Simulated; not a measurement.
# SmN, PBE +U: a self-consistent calculation at fixed positions

Program: an electronic-structure code (development build), plane waves with its own PAW datasets. The cell is a known structure type with other elements put in, at an estimated volume. It was generated, and needn't be a real material.

## Input

Lengths are in Å, energies in eV and positions fractional. Keys for the starting density, mixing and convergence are left out.

```yaml
crystal:
  lattice:
    - [0.0, 2.50328211, 2.50328211]
    - [2.50328211, 0.0, 2.50328211]
    - [2.50328211, 2.50328211, 0.0]
  atoms:
    - { symbol: Sm, position: [0.0, 0.0, 0.0], spin: 5.0 }
    - { symbol: "N", position: [0.5, 0.5, 0.5] }
kpoints:
  mp_grid: { grid: [6, 6, 6], shift: [0.0, 0.0, 0.0] }
magnetization:
  spin_polarized: true
scf:
  occupations: { method: fermi_dirac, width: 0.0835 }
hamiltonian:
  pseudopotentials: { kind: paw }
  xc: pbe
  hubbard:
    projectors: all-electron-ortho-atomic
    sites: [{ species: Sm, l: f, u_eff: 3.14 }]
basis:
  ecutwfc: 420
```

## Result

- Free energy: -8630.1407 eV per cell, -4315.0704 eV per atom (its zero depends on the PAW datasets)
- Energy extrapolated to zero smearing: -8630.1374 eV per cell
- Valence electrons: 21
- k-points at the start of the run: 112 (the crystal's symmetry wasn't imposed)
- Spin: collinear
- Total spin moment of the cell: about 5.0 μB

Electrons near each atom are the smooth valence density's integral over a sphere (radii in Å: Sm 1.40, N 1.02). The spheres may overlap, only waves up to 11 Å⁻¹ are summed, and the values aren't ionic charges. The spin moments are the program's own, from other spheres that don't overlap.

| Atom | Electrons | Spin moment, μB |
|---|---|---|
| Sm 1 | 13.76 | 4.96 |
| N 2 | 4.80 | -0.18 |

Eigenvalues of the Hubbard occupation matrices (spin up; spin down):

- Sm 1 4f: 0.06 0.06 0.99 1.00 1.00 1.00 1.00; 0.00 0.01 0.01 0.01 0.01 0.02 0.02

Long-wave Fourier components of the smooth valence density, as its integral over the cell times exp(-iG·r), in electrons:

| h k l | d, Å | Re | Im |
|---|---|---|---|
| 0 0 1 | 2.890 | 4.93 | 0.00 |
| 0 1 0 | 2.890 | 4.93 | 0.00 |
| 1 0 0 | 2.890 | 4.93 | 0.00 |
| 1 1 1 | 2.890 | 4.93 | 0.00 |
| 0 1 1 | 2.503 | 10.0 | 0.00 |
| 1 0 1 | 2.503 | 10.0 | 0.00 |
| 1 1 0 | 2.503 | 10.0 | 0.00 |
| 0 1 -1 | 1.770 | 5.50 | 0.00 |
| 1 0 -1 | 1.770 | 5.47 | 0.00 |
| 1 1 2 | 1.770 | 5.47 | 0.00 |
| 1 2 1 | 1.770 | 5.47 | 0.00 |
| 1 -1 0 | 1.770 | 5.47 | 0.00 |
| 2 1 1 | 1.770 | 5.50 | 0.00 |
| 0 1 2 | 1.510 | 1.63 | 0.00 |

This state isn't known to be the ground state. An open f shell has many self-consistent states, and a run often ends in a higher one.
